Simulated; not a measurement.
# Ba2Mn2P2S2, PBE0: a self-consistent calculation at fixed positions

Program: an electronic-structure code (development build), plane waves with its own PAW datasets. The cell is a known structure type with other elements put in, at an estimated volume. It was generated, and needn't be a real material.

## Input

Lengths are in Å, energies in eV and positions fractional. Keys for the starting density, mixing and convergence are left out.

```yaml
crystal:
  lattice:
    - [4.409072, 0.0, 0.0]
    - [0.0, 4.409072, 0.0]
    - [0.0, 0.0, 10.026589]
  atoms:
    - { symbol: Ba, position: [0.25, 0.25, 0.33343] }
    - { symbol: Ba, position: [0.75, 0.75, 0.66657] }
    - { symbol: Mn, position: [0.25, 0.75, 0.0] }
    - { symbol: Mn, position: [0.75, 0.25, 0.0] }
    - { symbol: P, position: [0.75, 0.75, 0.1444] }
    - { symbol: P, position: [0.25, 0.25, 0.8556] }
    - { symbol: S, position: [0.25, 0.75, 0.5] }
    - { symbol: S, position: [0.75, 0.25, 0.5] }
kpoints:
  mp_grid: { grid: [3, 3, 1], shift: [0, 0, 0] }
magnetization:
  spin_polarized: false
scf:
  occupations: { method: cold, width: 0.0449 }
hamiltonian:
  pseudopotentials: { kind: paw }
  xc: pbe0
basis:
  ecutwfc: 420
```

## Result

The hybrid ran on the mesh above. Its free energy and density were then corrected to a 4×4×2 mesh, by adding the change that a PBE run showed between the two meshes.

- Free energy: -23018.1757 eV per cell, -2877.2720 eV per atom (its zero depends on the PAW datasets)
- Valence electrons: 72
- k-points at the start of the run: 3
- Spin: not polarised

Electrons near each atom are the smooth valence density's integral over a sphere (radii in Å: Ba 1.40, Mn 1.40, P 1.39, S 1.32). The spheres may overlap, only waves up to 11 Å⁻¹ are summed, and the values aren't ionic charges.

| Atom | Electrons |
|---|---|
| Ba 1 | 7.52 |
| Ba 2 | 7.52 |
| Mn 3 | 14.02 |
| Mn 4 | 14.02 |
| P 5 | 4.26 |
| P 6 | 4.26 |
| S 7 | 5.42 |
| S 8 | 5.42 |

Long-wave Fourier components of the smooth valence density, as its integral over the cell times exp(-iG·r), in electrons:

| h k l | d, Å | Re | Im |
|---|---|---|---|
| 0 0 1 | 10.027 | 14.2 | 0.00 |
| 0 0 2 | 5.013 | 26.9 | 0.00 |
| 0 1 1 | 4.036 | -4.66 | 0.00 |
| 0 1 -1 | 4.036 | 4.66 | 0.00 |
| 1 0 1 | 4.036 | -4.66 | 0.00 |
| 1 0 -1 | 4.036 | 4.66 | 0.00 |
| 0 0 3 | 3.342 | 20.1 | 0.00 |
| 0 1 2 | 3.311 | 11.2 | 0.00 |
| 0 1 -2 | 3.311 | -11.2 | 0.00 |
| 1 0 2 | 3.311 | 11.2 | 0.00 |
| 1 0 -2 | 3.311 | -11.2 | 0.00 |
| 1 1 0 | 3.118 | 15.7 | 0.00 |
| 1 -1 0 | 3.118 | -15.7 | 0.00 |
| 1 1 1 | 2.977 | 16.5 | 0.00 |

This state isn't known to be the ground state.
